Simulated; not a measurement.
# Li4P2Cu, PBEsol: a self-consistent calculation at fixed positions

Program: an electronic-structure code (development build), plane waves with its own PAW datasets. The cell is a crystal's, with a point defect. It was generated, and needn't be a real material.

## Input

Lengths are in Å, energies in eV and positions fractional. Keys for the starting density, mixing and convergence are left out.

```yaml
crystal:
  lattice:
    - [1.980409, 3.536938, -0.00768]
    - [-1.978654, 3.535924, 0.016606]
    - [-0.046375, 0.00984, 7.523454]
  atoms:
    - { symbol: Li, position: [0.361514, 0.322886, 0.582853] }
    - { symbol: Li, position: [0.677563, 0.669952, 0.414839] }
    - { symbol: Li, position: [0.338534, 0.308429, 0.881544] }
    - { symbol: Li, position: [0.684109, 0.649579, 0.111171] }
    - { symbol: P, position: [0.323663, 0.338707, 0.233899] }
    - { symbol: P, position: [0.647024, 0.693016, 0.770546] }
    - { symbol: Cu, position: [0.988533, 0.010836, 0.768563] }
kpoints:
  mp_grid: { grid: [5, 5, 3], shift: [0.5, 0.5, 0.5] }
magnetization:
  spin_polarized: false
scf:
  occupations: { method: fermi_dirac }
  lower_state_search: "off"
hamiltonian:
  pseudopotentials: { kind: paw }
  xc: pbesol
total_charge: 1
basis:
  ecutwfc: 420
```

## Result

- Free energy: -8888.0497 eV per cell, -1269.7214 eV per atom (its zero depends on the PAW datasets)
- Energy extrapolated to zero smearing: -8887.9842 eV per cell
- Valence electrons: 40
- k-points at the start of the run: 38
- Spin: not polarised

Electrons near each atom are the smooth valence density's integral over a sphere (radii in Å: Li 1.40, P 1.39, Cu 1.40). The spheres may overlap, only waves up to 11 Å⁻¹ are summed, and the values aren't ionic charges.

| Atom | Electrons |
|---|---|
| Li 1 | 2.78 |
| Li 2 | 2.64 |
| Li 3 | 3.16 |
| Li 4 | 2.83 |
| P 5 | 4.06 |
| P 6 | 4.58 |
| Cu 7 | 18.63 |

Long-wave Fourier components of the smooth valence density, as its integral over the cell times exp(-iG·r), in electrons:

| h k l | d, Å | Re | Im |
|---|---|---|---|
| 0 0 1 | 7.523 | 2.52 | 18.0 |
| 0 0 2 | 3.761 | -17.9 | 3.89 |
| 1 1 0 | 3.536 | 8.75 | 0.14 |
| 1 0 0 | 3.455 | 8.91 | 1.27 |
| 0 1 0 | 3.454 | 9.62 | -1.15 |
| 1 1 1 | 3.204 | 1.06 | 14.4 |
| 1 1 -1 | 3.197 | 1.94 | -15.1 |
| 0 1 1 | 3.153 | 3.11 | 15.2 |
| 1 0 -1 | 3.151 | 2.44 | -13.8 |
| 1 0 1 | 3.129 | 1.46 | 14.0 |
| 0 1 -1 | 3.125 | 0.18 | -15.4 |
| 1 1 2 | 2.580 | -12.8 | 2.56 |
| 1 1 -2 | 2.573 | -13.1 | -2.62 |
| 0 1 2 | 2.559 | -13.0 | 4.23 |

This state isn't known to be the ground state.
